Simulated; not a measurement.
# O8C4H4, a composed functional: a self-consistent calculation at fixed positions

Program: an electronic-structure code (development build), plane waves with its own PAW datasets. The cell is strained, with displaced atoms. It was generated, and needn't be a real material.

## Input

Lengths are in Å, energies in eV and positions fractional. Keys for the starting density, mixing and convergence are left out.

```yaml
crystal:
  lattice:
    - [5.290021, -0.046347, -0.082915]
    - [-0.052071, 6.037919, -0.182781]
    - [-2.44801, -0.128003, 4.928275]
  atoms:
    - { symbol: O, position: [0.295671, 0.58771, 0.170836] }
    - { symbol: O, position: [0.669063, 0.105002, 0.334162] }
    - { symbol: O, position: [0.686045, 0.388214, 0.831746] }
    - { symbol: O, position: [0.330156, 0.877988, 0.678009] }
    - { symbol: O, position: [0.146161, 0.39137, 0.823243] }
    - { symbol: O, position: [0.813059, 0.891336, 0.683536] }
    - { symbol: O, position: [0.839547, 0.617145, 0.220508] }
    - { symbol: O, position: [0.157985, 0.10301, 0.270692] }
    - { symbol: C, position: [0.355648, 0.510241, 0.014755] }
    - { symbol: C, position: [0.635993, 0.99813, 0.487374] }
    - { symbol: C, position: [0.637452, 0.497559, 0.002406] }
    - { symbol: C, position: [0.370098, 0.997128, 0.505037] }
    - { symbol: H, position: [0.984687, 0.402233, 0.813458] }
    - { symbol: H, position: [0.015569, 0.912025, 0.701977] }
    - { symbol: H, position: [0.019204, 0.595975, 0.180549] }
    - { symbol: H, position: [0.027753, 0.085562, 0.309292] }
kpoints:
  mp_grid: { grid: [4, 3, 4], shift: [0.0, 0.5, 0.5] }
magnetization:
  spin_polarized: false
scf:
  occupations: { method: fermi_dirac }
  lower_state_search: "off"
hamiltonian:
  pseudopotentials: { kind: paw }
  xc: { exchange: rpw86, correlation: lyp }
basis:
  ecutwfc: 420
```

## Result

- Free energy: -5665.2085 eV per cell, -354.0755 eV per atom (its zero depends on the PAW datasets)
- Energy extrapolated to zero smearing: -5665.2085 eV per cell
- Valence electrons: 68
- k-points at the start of the run: 24
- Spin: not polarised

Electrons near each atom are the smooth valence density's integral over a sphere (radii in Å: O 0.95, C 1.06, H 0.66). The spheres may overlap, only waves up to 11 Å⁻¹ are summed, and the values aren't ionic charges.

| Atom | Electrons |
|---|---|
| O 1 | 6.19 |
| O 2 | 6.09 |
| O 3 | 5.93 |
| O 4 | 5.80 |
| O 5 | 6.24 |
| O 6 | 6.08 |
| O 7 | 5.93 |
| O 8 | 6.03 |
| C 9 | 6.06 |
| C 10 | 6.14 |
| C 11 | 5.30 |
| C 12 | 4.88 |
| H 13 | 1.49 |
| H 14 | 0.89 |
| H 15 | 0.85 |
| H 16 | 1.56 |

Long-wave Fourier components of the smooth valence density, as its integral over the cell times exp(-iG·r), in electrons:

| h k l | d, Å | Re | Im |
|---|---|---|---|
| 0 1 0 | 6.029 | -0.19 | 0.35 |
| 0 0 1 | 4.883 | 0.69 | -1.16 |
| 1 0 0 | 4.698 | -2.68 | 0.33 |
| 1 0 -1 | 4.605 | 3.11 | -1.74 |
| 0 1 -1 | 3.913 | -22.8 | -2.02 |
| 1 -1 0 | 3.785 | -2.31 | 1.50 |
| 1 1 -1 | 3.687 | 4.37 | -1.32 |
| 0 1 1 | 3.686 | -22.7 | -1.83 |
| 1 -1 -1 | 3.632 | 7.84 | 2.11 |
| 1 1 0 | 3.631 | -1.30 | 0.76 |
| 0 2 0 | 3.014 | 16.7 | 0.49 |
| 1 0 1 | 2.802 | 0.29 | -3.23 |
| 1 0 -2 | 2.743 | -3.75 | 0.15 |
| 2 0 -1 | 2.644 | 0.23 | -2.16 |

This state isn't known to be the ground state.
